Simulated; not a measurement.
# Na2S4Ca2, HSE06: a self-consistent calculation at fixed positions

Program: an electronic-structure code (development build), plane waves with its own PAW datasets. The cell is a known structure type with other elements put in, at an estimated volume. It was generated, and needn't be a real material.

## Input

Lengths are in Å, energies in eV and positions fractional. Keys for the starting density, mixing and convergence are left out.

```yaml
crystal:
  lattice:
    - [5.767127, 0.0, 0.0]
    - [-0.007046, 5.764158, 0.0]
    - [-2.691867, -2.697319, 5.585514]
  atoms:
    - { symbol: Na, position: [0.3684, 0.6338, 0.7495] }
    - { symbol: Na, position: [0.6316, 0.3662, 0.2505] }
    - { symbol: S, position: [0.3091, 0.1319, 0.7399] }
    - { symbol: S, position: [0.6909, 0.8681, 0.2601] }
    - { symbol: Ca, position: [0.10271, 0.89721, 0.25] }
    - { symbol: Ca, position: [0.89729, 0.10279, 0.75] }
    - { symbol: S, position: [0.1319, 0.3093, 0.2406] }
    - { symbol: S, position: [0.8681, 0.6907, 0.7594] }
kpoints:
  mp_grid: { grid: [2, 2, 2], shift: [0, 0, 0] }
magnetization:
  spin_polarized: false
scf:
  occupations: { method: fermi_dirac }
hamiltonian:
  pseudopotentials: { kind: paw }
  xc: hse06
basis:
  ecutwfc: 420
```

## Result

The hybrid ran on the mesh above. Its free energy and density were then corrected to a 4×4×3 mesh, by adding the change that a PBE run showed between the two meshes.

- Free energy: -10226.5137 eV per cell, -1278.3142 eV per atom (its zero depends on the PAW datasets)
- Valence electrons: 62
- k-points at the start of the run: 8
- Spin: not polarised

Electrons near each atom are the smooth valence density's integral over a sphere (radii in Å: Na 1.40, S 1.32, Ca 1.40). The spheres may overlap, only waves up to 11 Å⁻¹ are summed, and the values aren't ionic charges.

| Atom | Electrons |
|---|---|
| Na 1 | 8.28 |
| Na 2 | 8.28 |
| S 3 | 5.30 |
| S 4 | 5.30 |
| Ca 5 | 8.71 |
| Ca 6 | 8.71 |
| S 7 | 5.30 |
| S 8 | 5.30 |

Long-wave Fourier components of the smooth valence density, as its integral over the cell times exp(-iG·r), in electrons:

| h k l | d, Å | Re | Im |
|---|---|---|---|
| 0 0 1 | 5.585 | -0.09 | 0.00 |
| 1 0 0 | 5.194 | 4.87 | 0.00 |
| 0 1 0 | 5.191 | 5.01 | 0.00 |
| 1 0 -1 | 5.053 | -3.42 | 0.00 |
| 0 1 -1 | 5.053 | 3.61 | 0.00 |
| 1 -1 0 | 4.079 | 9.61 | 0.00 |
| 1 1 -1 | 4.070 | -0.23 | 0.00 |
| 1 1 0 | 3.366 | 14.4 | 0.00 |
| 1 -1 1 | 3.295 | -14.3 | 0.00 |
| 1 -1 -1 | 3.294 | 14.3 | 0.00 |
| 1 1 -2 | 3.218 | -13.9 | 0.00 |
| 1 0 1 | 3.177 | 4.54 | 0.00 |
| 0 1 1 | 3.175 | -4.62 | 0.00 |
| 0 1 -2 | 3.081 | -0.92 | 0.00 |

This state isn't known to be the ground state.
